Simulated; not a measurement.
# Be2N2Sb, a composed functional: a self-consistent calculation at fixed positions

Program: an electronic-structure code (development build), plane waves with its own PAW datasets. The cell is a known structure type with other elements put in, then strained and with its atoms displaced. It was generated, and needn't be a real material.

## Input

Lengths are in Å, energies in eV and positions fractional. Keys for the starting density, mixing and convergence are left out.

```yaml
crystal:
  lattice:
    - [0.059663, 3.345521, 0.0468]
    - [3.388535, 0.059663, -0.042627]
    - [1.791553, 1.628535, -5.579501]
  atoms:
    - { symbol: Be, position: [0.342609, 0.338514, 0.307491] }
    - { symbol: Be, position: [0.665765, 0.652508, 0.688149] }
    - { symbol: "N", position: [0.748498, 0.252189, 0.500711] }
    - { symbol: "N", position: [0.248478, 0.749598, 0.497916] }
    - { symbol: Sb, position: [0.004742, 0.004395, 0.997841] }
kpoints:
  mp_grid: { grid: [4, 4, 2], shift: [0, 0, 0] }
magnetization:
  spin_polarized: false
scf:
  occupations: { method: gaussian, width: 0.0124 }
hamiltonian:
  pseudopotentials: { kind: paw }
  xc: { preset: r2scan0, exx: 0.358 }
basis:
  ecutwfc: 500
```

## Result

The hybrid ran on the mesh above. Its free energy and density were then corrected to a 6×6×3 mesh, by adding the change that an r2SCAN run showed between the two meshes.

- Free energy: -7448.0832 eV per cell, -1489.6166 eV per atom (its zero depends on the PAW datasets)
- Valence electrons: 29
- k-points at the start of the run: 20
- Spin: not polarised

Electrons near each atom are the smooth valence density's integral over a sphere (radii in Å: Be 1.31, N 1.02, Sb 1.40). The spheres may overlap, only waves up to 11 Å⁻¹ are summed, and the values aren't ionic charges.

| Atom | Electrons |
|---|---|
| Be 1 | 1.96 |
| Be 2 | 1.99 |
| N 3 | 4.56 |
| N 4 | 4.57 |
| Sb 5 | 12.92 |

Long-wave Fourier components of the smooth valence density, as its integral over the cell times exp(-iG·r), in electrons:

| h k l | d, Å | Re | Im |
|---|---|---|---|
| 0 0 1 | 5.579 | 2.48 | 0.12 |
| 0 1 1 | 3.263 | 8.85 | -0.17 |
| 1 0 0 | 3.227 | 8.72 | -0.26 |
| 0 1 0 | 3.218 | 8.63 | -0.28 |
| 1 0 1 | 3.178 | 8.49 | -0.14 |
| 0 0 2 | 2.789 | 14.1 | 0.27 |
| 0 1 2 | 2.536 | 7.91 | 0.03 |
| 1 0 -1 | 2.522 | 8.03 | -0.35 |
| 0 1 -1 | 2.473 | 7.79 | -0.29 |
| 1 0 2 | 2.452 | 7.81 | -0.02 |
| 1 1 1 | 2.423 | 2.14 | -0.35 |
| 1 -1 0 | 2.337 | 1.98 | -0.12 |
| 1 1 0 | 2.224 | 11.2 | -0.36 |
| 1 1 2 | 2.221 | 11.2 | -0.14 |

This state isn't known to be the ground state.
